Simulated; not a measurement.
# Pt8Os4, a composed functional: a self-consistent calculation at fixed positions

Program: an electronic-structure code (development build), plane waves with its own PAW datasets. The cell is a known structure type with other elements put in, at an estimated volume. It was generated, and needn't be a real material.

## Input

Lengths are in Å, energies in eV and positions fractional. Keys for the starting density, mixing and convergence are left out.

```yaml
crystal:
  lattice:
    - [5.228197, 0.0, 0.0]
    - [0.0, 5.228197, 0.0]
    - [0.0, 0.0, 5.228197]
  atoms:
    - { symbol: Pt, position: [0.38, 0.38, 0.38] }
    - { symbol: Pt, position: [0.12, 0.62, 0.88] }
    - { symbol: Pt, position: [0.88, 0.12, 0.62] }
    - { symbol: Pt, position: [0.62, 0.88, 0.12] }
    - { symbol: Pt, position: [0.62, 0.62, 0.62] }
    - { symbol: Pt, position: [0.88, 0.38, 0.12] }
    - { symbol: Pt, position: [0.12, 0.88, 0.38] }
    - { symbol: Pt, position: [0.38, 0.12, 0.88] }
    - { symbol: Os, position: [0.0, 0.0, 0.0] }
    - { symbol: Os, position: [0.5, 0.0, 0.5] }
    - { symbol: Os, position: [0.5, 0.5, 0.0] }
    - { symbol: Os, position: [0.0, 0.5, 0.5] }
kpoints:
  mp_grid: { grid: [4, 4, 4], shift: [0.0, 0.0, 0.0] }
magnetization:
  spin_polarized: false
scf:
  occupations: { method: fermi_dirac }
  lower_state_search: "off"
hamiltonian:
  pseudopotentials: { kind: paw }
  xc: { exchange: { pbe: 0.26, rpbe: 0.74 }, correlation: lyp }
basis:
  ecutwfc: 420
```

## Result

- Free energy: -145611.8947 eV per cell, -12134.3246 eV per atom (its zero depends on the PAW datasets)
- Energy extrapolated to zero smearing: -145611.7731 eV per cell
- Valence electrons: 208
- k-points at the start of the run: 11
- Spin: not polarised

Electrons near each atom are the smooth valence density's integral over a sphere (radii in Å: Pt 1.40, Os 1.40). The spheres may overlap, only waves up to 11 Å⁻¹ are summed, and the values aren't ionic charges.

| Atom | Electrons |
|---|---|
| Pt 1 | 18.82 |
| Pt 2 | 18.82 |
| Pt 3 | 18.82 |
| Pt 4 | 18.82 |
| Pt 5 | 18.82 |
| Pt 6 | 18.82 |
| Pt 7 | 18.82 |
| Pt 8 | 18.82 |
| Os 9 | 17.51 |
| Os 10 | 17.51 |
| Os 11 | 17.51 |
| Os 12 | 17.51 |

Long-wave Fourier components of the smooth valence density, as its integral over the cell times exp(-iG·r), in electrons:

| h k l | d, Å | Re | Im |
|---|---|---|---|
| 1 1 1 | 3.018 | 3.06 | 0.00 |
| 1 1 -1 | 3.018 | 3.06 | 0.00 |
| 1 -1 1 | 3.018 | 3.06 | 0.00 |
| 1 -1 -1 | 3.018 | 3.06 | 0.00 |
| 0 0 2 | 2.614 | 36.3 | 0.00 |
| 0 2 0 | 2.614 | 36.3 | 0.00 |
| 2 0 0 | 2.614 | 36.3 | 0.00 |
| 0 2 1 | 2.338 | 44.9 | 0.00 |
| 0 2 -1 | 2.338 | -44.9 | 0.00 |
| 1 0 2 | 2.338 | 44.9 | 0.00 |
| 1 0 -2 | 2.338 | -44.9 | 0.00 |
| 2 1 0 | 2.338 | 44.9 | 0.00 |
| 2 -1 0 | 2.338 | -44.9 | 0.00 |
| 1 1 2 | 2.134 | -28.6 | 0.00 |

This state isn't known to be the ground state.
